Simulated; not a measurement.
# Br8Pb4, r2SCAN: a self-consistent calculation at fixed positions

Program: an electronic-structure code (development build), plane waves with its own PAW datasets. The cell is strained, with displaced atoms. It was generated, and needn't be a real material.

## Input

Lengths are in Å, energies in eV and positions fractional. Keys for the starting density, mixing and convergence are left out.

```yaml
crystal:
  lattice:
    - [8.305659, -0.002811, 0.004743]
    - [-0.003328, 9.81837, -0.001525]
    - [0.002785, -0.000756, 4.870861]
  atoms:
    - { symbol: Br, position: [0.841995, 0.116625, 0.259668] }
    - { symbol: Br, position: [0.139335, 0.945745, 0.769078] }
    - { symbol: Br, position: [0.370516, 0.411252, 0.254248] }
    - { symbol: Br, position: [0.609861, 0.570327, 0.776812] }
    - { symbol: Br, position: [0.462679, 0.854495, 0.286413] }
    - { symbol: Br, position: [0.510282, 0.184746, 0.794554] }
    - { symbol: Br, position: [0.958032, 0.663647, 0.219988] }
    - { symbol: Br, position: [0.974434, 0.352381, 0.769154] }
    - { symbol: Pb, position: [0.226337, 0.084176, 0.248603] }
    - { symbol: Pb, position: [0.725233, 0.895789, 0.778352] }
    - { symbol: Pb, position: [0.748165, 0.368348, 0.293875] }
    - { symbol: Pb, position: [0.256279, 0.569467, 0.725532] }
kpoints:
  mp_grid: { grid: [2, 2, 4], shift: [0.0, 0.0, 0.5] }
magnetization:
  spin_polarized: false
scf:
  occupations: { method: fermi_dirac }
  lower_state_search: "off"
hamiltonian:
  pseudopotentials: { kind: paw }
  xc: r2scan
basis:
  ecutwfc: 500
```

## Result

- Free energy: -70037.5037 eV per cell, -5836.4586 eV per atom (its zero depends on the PAW datasets)
- Energy extrapolated to zero smearing: -70037.5037 eV per cell
- Valence electrons: 112
- k-points at the start of the run: 8
- Spin: not polarised

Electrons near each atom are the smooth valence density's integral over a sphere (radii in Å: Br 1.40, Pb 1.40). The spheres may overlap, only waves up to 11 Å⁻¹ are summed, and the values aren't ionic charges.

| Atom | Electrons |
|---|---|
| Br 1 | 6.16 |
| Br 2 | 6.10 |
| Br 3 | 6.08 |
| Br 4 | 6.08 |
| Br 5 | 6.04 |
| Br 6 | 6.05 |
| Br 7 | 6.02 |
| Br 8 | 6.08 |
| Pb 9 | 11.76 |
| Pb 10 | 11.63 |
| Pb 11 | 11.81 |
| Pb 12 | 11.71 |

Long-wave Fourier components of the smooth valence density, as the integral over the cell of the density times exp(-iG·r), in electrons:

| h k l | d, Å | Re | Im |
|---|---|---|---|
| 0 1 0 | 9.818 | -0.30 | -5.97 |
| 1 0 0 | 8.306 | -2.52 | 1.48 |
| 1 -1 0 | 6.343 | -0.77 | 0.95 |
| 1 1 0 | 6.339 | 4.14 | -2.23 |
| 0 2 0 | 4.909 | 15.1 | 3.47 |
| 0 0 1 | 4.871 | 0.31 | -0.04 |
| 0 1 -1 | 4.364 | 19.1 | 5.29 |
| 0 1 1 | 4.363 | -12.2 | -2.41 |
| 1 -2 0 | 4.227 | 21.6 | -8.08 |
| 1 2 0 | 4.225 | -22.0 | -15.6 |
| 1 0 1 | 4.204 | 0.83 | -2.01 |
| 1 0 -1 | 4.199 | 0.47 | 4.01 |
| 2 0 0 | 4.153 | -22.7 | -0.39 |
| 1 -1 1 | 3.865 | -16.5 | 1.77 |

This state isn't known to be the ground state.
